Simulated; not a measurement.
# GaMnY6, PBE: a self-consistent calculation at fixed positions

Program: an electronic-structure code (development build), plane waves with its own PAW datasets. The cell is a known structure type with other elements put in, at an estimated volume. It was generated, and needn't be a real material.

## Input

Lengths are in Å, energies in eV and positions fractional. Keys for the starting density, mixing and convergence are left out.

```yaml
crystal:
  lattice:
    - [3.307583, 5.728893, 0.0]
    - [-3.307583, 5.728893, 0.0]
    - [0.0, -3.819262, 5.761675]
  atoms:
    - { symbol: Ga, position: [0.0, 0.0, 0.0] }
    - { symbol: Mn, position: [0.5, 0.5, 0.5] }
    - { symbol: "Y", position: [0.421, 0.809, 0.249] }
    - { symbol: "Y", position: [0.019, 0.421, 0.249] }
    - { symbol: "Y", position: [0.809, 0.019, 0.249] }
    - { symbol: "Y", position: [0.579, 0.191, 0.751] }
    - { symbol: "Y", position: [0.981, 0.579, 0.751] }
    - { symbol: "Y", position: [0.191, 0.981, 0.751] }
kpoints:
  mp_grid: { grid: [4, 4, 3], shift: [0.0, 0.0, 0.5] }
magnetization:
  spin_polarized: false
scf:
  occupations: { method: fermi_dirac }
  lower_state_search: "off"
hamiltonian:
  pseudopotentials: { kind: paw }
  xc: pbe
basis:
  ecutwfc: 420
```

## Result

- Free energy: -30768.9217 eV per cell, -3846.1152 eV per atom (its zero depends on the PAW datasets)
- Energy extrapolated to zero smearing: -30768.7212 eV per cell
- Valence electrons: 94
- k-points at the start of the run: 26
- Spin: not polarised

Electrons near each atom are the smooth valence density's integral over a sphere (radii in Å: Ga 1.40, Mn 1.40, Y 1.40). The spheres may overlap, only waves up to 11 Å⁻¹ are summed, and the values aren't ionic charges.

| Atom | Electrons |
|---|---|
| Ga 1 | 13.03 |
| Mn 2 | 14.18 |
| Y 3 | 9.00 |
| Y 4 | 8.99 |
| Y 5 | 9.00 |
| Y 6 | 9.00 |
| Y 7 | 8.99 |
| Y 8 | 9.00 |

Long-wave Fourier components of the smooth valence density, as its integral over the cell times exp(-iG·r), in electrons:

| h k l | d, Å | Re | Im |
|---|---|---|---|
| 0 0 1 | 5.762 | -1.55 | 0.00 |
| 0 1 0 | 5.438 | 6.28 | 0.00 |
| 1 1 -1 | 5.438 | 6.28 | 0.00 |
| 1 0 0 | 5.438 | 6.28 | 0.00 |
| 0 1 -1 | 4.775 | 19.0 | 0.00 |
| 1 1 0 | 4.775 | 19.0 | 0.00 |
| 1 0 -1 | 4.775 | 19.0 | 0.00 |
| 0 1 1 | 3.450 | 25.1 | 0.00 |
| 1 0 1 | 3.450 | 25.1 | 0.00 |
| 1 1 -2 | 3.450 | 25.1 | 0.00 |
| 1 2 -1 | 3.308 | 5.28 | 0.00 |
| 1 -1 0 | 3.308 | 5.28 | 0.00 |
| 2 1 -1 | 3.308 | 5.28 | 0.00 |
| 0 1 -2 | 2.960 | -5.99 | 0.00 |

This state isn't known to be the ground state.
